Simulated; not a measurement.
# SmAl2B2, PBE0: a self-consistent calculation at fixed positions

Program: an electronic-structure code (development build), plane waves with its own PAW datasets. The cell is a known structure type with other elements put in, at an estimated volume. It was generated, and needn't be a real material.

## Input

Lengths are in Å, energies in eV and positions fractional. Keys for the starting density, mixing and convergence are left out.

```yaml
crystal:
  lattice:
    - [3.896532, 0.0, 0.0]
    - [-1.948266, 3.374497, 0.0]
    - [0.0, 0.0, 6.234265]
  atoms:
    - { symbol: Sm, position: [0.0, 0.0, 0.0] }
    - { symbol: Al, position: [0.3333, 0.6667, 0.6418] }
    - { symbol: Al, position: [0.6667, 0.3333, 0.3582] }
    - { symbol: B, position: [0.3333, 0.6667, 0.2643] }
    - { symbol: B, position: [0.6667, 0.3333, 0.7357] }
kpoints:
  mp_grid: { grid: [3, 3, 2], shift: [0, 0, 0] }
magnetization:
  spin_polarized: false
scf:
  occupations: { method: fermi_dirac }
hamiltonian:
  pseudopotentials: { kind: paw }
  xc: pbe0
basis:
  ecutwfc: 420
```

## Result

The hybrid ran on the mesh above. Its free energy and density were then corrected to a 5×5×3 mesh, by adding the change that a PBE run showed between the two meshes.

- Free energy: -9627.5056 eV per cell, -1925.5011 eV per atom (its zero depends on the PAW datasets)
- Valence electrons: 28
- Spin: not polarised

Electrons near each atom are the smooth valence density's integral over a sphere (radii in Å: Sm 1.40, Al 1.40, B 1.15). The spheres may overlap, only waves up to 11 Å⁻¹ are summed, and the values aren't ionic charges.

| Atom | Electrons |
|---|---|
| Sm 1 | 13.73 |
| Al 2 | 2.23 |
| Al 3 | 2.23 |
| B 4 | 2.67 |
| B 5 | 2.67 |

Long-wave Fourier components of the smooth valence density, as its integral over the cell times exp(-iG·r), in electrons:

| h k l | d, Å | Re | Im |
|---|---|---|---|
| 0 0 1 | 6.234 | 10.5 | 0.00 |
| 0 1 0 | 3.374 | 7.13 | 0.00 |
| 1 0 0 | 3.374 | 7.13 | 0.00 |
| 1 -1 0 | 3.374 | 7.13 | 0.00 |
| 0 0 2 | 3.117 | 5.75 | 0.00 |
| 0 1 1 | 2.968 | 10.7 | 0.00 |
| 0 1 -1 | 2.968 | 7.16 | 0.00 |
| 1 0 1 | 2.968 | 7.19 | 0.00 |
| 1 0 -1 | 2.968 | 10.8 | 0.00 |
| 1 -1 1 | 2.968 | 10.8 | 0.00 |
| 1 -1 -1 | 2.968 | 7.19 | 0.00 |
| 0 1 2 | 2.290 | 6.85 | 0.00 |
| 0 1 -2 | 2.290 | 7.28 | 0.00 |
| 1 0 2 | 2.290 | 7.24 | 0.00 |

A later search on this cell and these settings reached a state 34 meV per atom lower, so the state above isn't the ground state.
